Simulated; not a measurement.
# KSO, a composed functional: a self-consistent calculation at fixed positions

Program: an electronic-structure code (development build), plane waves with its own PAW datasets. The system is an isolated atom, molecule or cluster in a periodic box.

## Input

Lengths are in Å, energies in eV and positions fractional. Keys for the starting density, mixing and convergence are left out.

```yaml
crystal:
  lattice:
    - [15.571382, 0.0, 0.0]
    - [0.0, 12.631456, 0.0]
    - [0.0, 0.0, 12.103223]
  atoms:
    - { symbol: K, position: [0.511064543, 0.504157675, 0.503607808] }
    - { symbol: S, position: [0.351848595, 0.566259892, 0.452670267] }
    - { symbol: O, position: [0.648151405, 0.433740108, 0.547329733] }
kpoints:
  mp_grid: { grid: [1, 1, 1], shift: [0.0, 0.0, 0.0] }
magnetization:
  spin_polarized: false
scf:
  occupations: { method: fermi_dirac }
  lower_state_search: "off"
hamiltonian:
  pseudopotentials: { kind: paw }
  xc:
    exchange: { pbe: { weight: 1.0, kappa: 1.291, mu: 0.1766 } }
    correlation: pbesol
total_charge: 1
basis:
  ecutwfc: 420
```

## Result

- Free energy: -2982.7065 eV per cell, -994.2355 eV per atom (its zero depends on the PAW datasets)
- Energy extrapolated to zero smearing: -2982.3931 eV per cell
- Valence electrons: 20
- k-points at the start of the run: 1
- Spin: not polarised

Electrons near each atom are the smooth valence density's integral over a sphere (radii in Å: K 1.40, S 1.32, O 0.95). The spheres may overlap, only waves up to 11 Å⁻¹ are summed, and the values aren't ionic charges.

| Atom | Electrons |
|---|---|
| K 1 | 7.86 |
| S 2 | 4.66 |
| O 3 | 5.09 |

Long-wave Fourier components of the smooth valence density, as its integral over the cell times exp(-iG·r), in electrons:

| h k l | d, Å | Re | Im |
|---|---|---|---|
| 1 0 0 | 15.571 | -14.9 | 0.91 |
| 0 1 0 | 12.632 | -18.4 | 0.01 |
| 0 0 1 | 12.103 | -18.8 | 0.33 |
| 1 1 0 | 9.810 | 17.5 | -1.03 |
| 1 -1 0 | 9.810 | 10.3 | -0.88 |
| 1 0 1 | 9.556 | 11.5 | -1.25 |
| 1 0 -1 | 9.556 | 16.8 | -0.71 |
| 0 1 1 | 8.739 | 18.6 | -0.30 |
| 0 1 -1 | 8.739 | 16.1 | 0.39 |
| 2 0 0 | 7.786 | 4.50 | -1.66 |
| 1 1 1 | 7.621 | -15.0 | 1.41 |
| 1 1 -1 | 7.621 | -18.1 | 0.71 |
| 1 -1 1 | 7.621 | -6.83 | 1.17 |
| 1 -1 -1 | 7.621 | -13.0 | 0.77 |

This state isn't known to be the ground state.
